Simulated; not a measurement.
# Se2Lu2F2, revPBE: a self-consistent calculation at fixed positions

Program: an electronic-structure code (development build), plane waves with its own PAW datasets. The cell is a known structure type with other elements put in, at an estimated volume, with no exact symmetry. It was generated, and needn't be a real material.

## Input

Lengths are in Å, energies in eV and positions fractional. Keys for the starting density, mixing and convergence are left out.

```yaml
crystal:
  lattice:
    - [4.10459441, -0.01717626, 0.03549107]
    - [-2.06717162, 3.63321987, 0.0538513]
    - [-1.98394697, 1.38756134, 8.23256456]
  atoms:
    - { symbol: Se, position: [0.419334, 0.629232, 0.161967] }
    - { symbol: Se, position: [0.568211, 0.406175, 0.803749] }
    - { symbol: Lu, position: [0.458906, 0.418377, 0.505497] }
    - { symbol: F, position: [0.161958, 0.929963, 0.441997] }
    - { symbol: F, position: [0.861366, 0.135181, 0.514424] }
    - { symbol: Lu, position: [0.969481, 0.927351, 0.030876] }
kpoints:
  mp_grid: { grid: [5, 5, 3], shift: [0.5, 0.0, 0.0] }
magnetization:
  spin_polarized: false
scf:
  occupations: { method: fermi_dirac }
  lower_state_search: "off"
hamiltonian:
  pseudopotentials: { kind: paw }
  xc: revpbe
basis:
  ecutwfc: 420
```

## Result

- Free energy: -42057.1136 eV per cell, -7009.5189 eV per atom (its zero depends on the PAW datasets)
- Energy extrapolated to zero smearing: -42057.1136 eV per cell
- Valence electrons: 96
- k-points at the start of the run: 38
- Spin: not polarised

Electrons near each atom are the smooth valence density's integral over a sphere (radii in Å: Se 1.40, Lu 1.40, F 0.96). The spheres may overlap, only waves up to 11 Å⁻¹ are summed, and the values aren't ionic charges.

| Atom | Electrons |
|---|---|
| Se 1 | 15.43 |
| Se 2 | 15.19 |
| Lu 3 | 23.11 |
| F 4 | 6.80 |
| F 5 | 6.76 |
| Lu 6 | 22.97 |

Long-wave Fourier components of the smooth valence density, as its integral over the cell times exp(-iG·r), in electrons:

| h k l | d, Å | Re | Im |
|---|---|---|---|
| 0 0 1 | 8.220 | -0.57 | -4.02 |
| 0 0 2 | 4.110 | 33.0 | -9.32 |
| 0 1 0 | 3.563 | -8.60 | -0.81 |
| 1 -1 -1 | 3.550 | -12.8 | 2.06 |
| 1 0 0 | 3.539 | -14.4 | -2.55 |
| 0 1 1 | 3.514 | 33.0 | 14.0 |
| 1 -1 0 | 3.438 | 44.6 | -8.07 |
| 1 0 -1 | 3.386 | 30.5 | 13.0 |
| 1 0 1 | 3.130 | 8.60 | 0.74 |
| 1 -1 -2 | 3.105 | 7.98 | 1.06 |
| 0 1 -1 | 3.069 | -0.71 | 27.5 |
| 0 1 2 | 2.978 | 28.0 | -3.56 |
| 1 -1 1 | 2.893 | 17.4 | 2.23 |
| 1 0 -2 | 2.838 | 18.7 | -0.31 |

This state isn't known to be the ground state.
